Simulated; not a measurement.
# K2NiO2, a composed functional: a self-consistent calculation at fixed positions

Program: an electronic-structure code (development build), plane waves with its own PAW datasets. The cell is strained, with displaced atoms. It was generated, and needn't be a real material.

## Input

Lengths are in Å, energies in eV and positions fractional. Keys for the starting density, mixing and convergence are left out.

```yaml
crystal:
  lattice:
    - [0.016358, 3.876366, -0.065016]
    - [3.941994, 0.016358, -0.086429]
    - [2.119534, 2.051946, -6.322239]
  atoms:
    - { symbol: K, position: [0.664179, 0.631371, 0.685678], spin: 0.0 }
    - { symbol: K, position: [0.348401, 0.362602, 0.29921], spin: 0.0 }
    - { symbol: Ni, position: [0.009363, 0.978486, 0.986958], spin: 2.0 }
    - { symbol: O, position: [0.861168, 0.852996, 0.269345], spin: 0.0 }
    - { symbol: O, position: [0.128292, 0.123456, 0.735698], spin: 0.0 }
kpoints:
  mp_grid: { grid: [5, 5, 3], shift: [0, 0, 0] }
magnetization:
  spin_polarized: true
scf:
  occupations: { method: fermi_dirac }
hamiltonian:
  pseudopotentials: { kind: paw }
  xc:
    exchange: pbe
    correlation: pbe
    exx: { coeff: 0.424, omega: 0.171 }
basis:
  ecutwfc: 420
```

## Result

- Free energy: -10050.9472 eV per cell, -2010.1894 eV per atom (its zero depends on the PAW datasets)
- Energy extrapolated to zero smearing: -10050.9472 eV per cell
- Valence electrons: 48
- k-points at the start of the run: 38
- Spin: collinear
- Total spin moment of the cell: about 2.0 μB

Electrons near each atom are the smooth valence density's integral over a sphere (radii in Å: K 1.40, Ni 1.38, O 0.95). The spheres may overlap, only waves up to 11 Å⁻¹ are summed, and the values aren't ionic charges. The spin moments are the program's own, from other spheres that don't overlap.

| Atom | Electrons | Spin moment, μB |
|---|---|---|
| K 1 | 7.88 | 0.00 |
| K 2 | 7.88 | 0.00 |
| Ni 3 | 18.87 | 1.48 |
| O 4 | 5.68 | 0.19 |
| O 5 | 5.87 | 0.24 |

Long-wave Fourier components of the smooth valence density, as its integral over the cell times exp(-iG·r), in electrons:

| h k l | d, Å | Re | Im |
|---|---|---|---|
| 0 0 1 | 6.239 | 9.96 | 1.06 |
| 0 1 1 | 3.805 | 15.8 | 3.20 |
| 1 0 1 | 3.736 | 14.5 | 0.39 |
| 0 1 0 | 3.709 | 13.4 | 2.34 |
| 1 0 0 | 3.666 | 14.9 | -0.36 |
| 0 0 2 | 3.120 | -3.77 | 1.83 |
| 0 1 2 | 2.925 | 15.2 | 4.73 |
| 1 0 2 | 2.884 | 15.3 | 1.90 |
| 0 1 -1 | 2.799 | 14.7 | -0.20 |
| 1 0 -1 | 2.789 | 15.0 | -2.97 |
| 1 1 1 | 2.772 | 30.7 | 3.07 |
| 1 -1 0 | 2.752 | 30.4 | -3.36 |
| 1 1 2 | 2.587 | 7.49 | 2.63 |
| 1 -1 -1 | 2.525 | 6.90 | -2.90 |

This state isn't known to be the ground state.
